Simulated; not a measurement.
# Cr6Ga2, a composed functional: a self-consistent calculation at fixed positions

Program: an electronic-structure code (development build), plane waves with its own PAW datasets. The cell matches entry 1524415 of the Crystallography Open Database, at 1.017 times its volume per atom.

## Input

Lengths are in Å, energies in eV and positions fractional. Keys for the starting density, mixing and convergence are left out.

```yaml
crystal:
  lattice:
    - [4.678118, 0.0, 0.0]
    - [0.0, 4.678118, 0.0]
    - [0.0, 0.0, 4.678118]
  atoms:
    - { symbol: Cr, position: [0.25, 0.0, 0.5] }
    - { symbol: Cr, position: [0.5, 0.75, 0.0] }
    - { symbol: Cr, position: [0.75, 0.0, 0.5] }
    - { symbol: Cr, position: [0.5, 0.25, 0.0] }
    - { symbol: Cr, position: [0.0, 0.5, 0.75] }
    - { symbol: Cr, position: [0.0, 0.5, 0.25] }
    - { symbol: Ga, position: [0.0, 0.0, 0.0] }
    - { symbol: Ga, position: [0.5, 0.5, 0.5] }
kpoints:
  mp_grid: { grid: [2, 2, 2], shift: [0, 0, 0] }
magnetization:
  spin_polarized: false
scf:
  occupations: { method: fermi_dirac, width: 0.0428 }
hamiltonian:
  pseudopotentials: { kind: paw }
  xc: { preset: r2scan0, exx: 0.341 }
basis:
  ecutwfc: 500
```

## Result

The hybrid ran on the mesh above. Its free energy and density were then corrected to a 4×4×4 mesh, by adding the change that an r2SCAN run showed between the two meshes.

- Free energy: -27847.1101 eV per cell, -3480.8888 eV per atom (its zero depends on the PAW datasets)
- Valence electrons: 110
- k-points at the start of the run: 4
- Spin: not polarised

Electrons near each atom are the smooth valence density's integral over a sphere (radii in Å: Cr 1.40, Ga 1.40). The spheres may overlap, only waves up to 11 Å⁻¹ are summed, and the values aren't ionic charges.

| Atom | Electrons |
|---|---|
| Cr 1 | 13.66 |
| Cr 2 | 13.66 |
| Cr 3 | 13.66 |
| Cr 4 | 13.66 |
| Cr 5 | 13.66 |
| Cr 6 | 13.66 |
| Ga 7 | 12.62 |
| Ga 8 | 12.62 |

Long-wave Fourier components of the smooth valence density, as its integral over the cell times exp(-iG·r), in electrons:

| h k l | d, Å | Re | Im |
|---|---|---|---|
| 0 1 1 | 3.308 | -0.75 | 0.00 |
| 0 1 -1 | 3.308 | -0.75 | 0.00 |
| 1 0 1 | 3.308 | -0.75 | 0.00 |
| 1 0 -1 | 3.308 | -0.75 | 0.00 |
| 1 1 0 | 3.308 | -0.75 | 0.00 |
| 1 -1 0 | 3.308 | -0.75 | 0.00 |
| 0 0 2 | 2.339 | 31.1 | 0.00 |
| 0 2 0 | 2.339 | 31.1 | 0.00 |
| 2 0 0 | 2.339 | 31.1 | 0.00 |
| 0 1 2 | 2.092 | 27.1 | 0.00 |
| 0 1 -2 | 2.092 | 27.1 | 0.00 |
| 0 2 1 | 2.092 | -27.1 | 0.00 |
| 0 2 -1 | 2.092 | -27.1 | 0.00 |
| 1 0 2 | 2.092 | -27.1 | 0.00 |

This state isn't known to be the ground state.
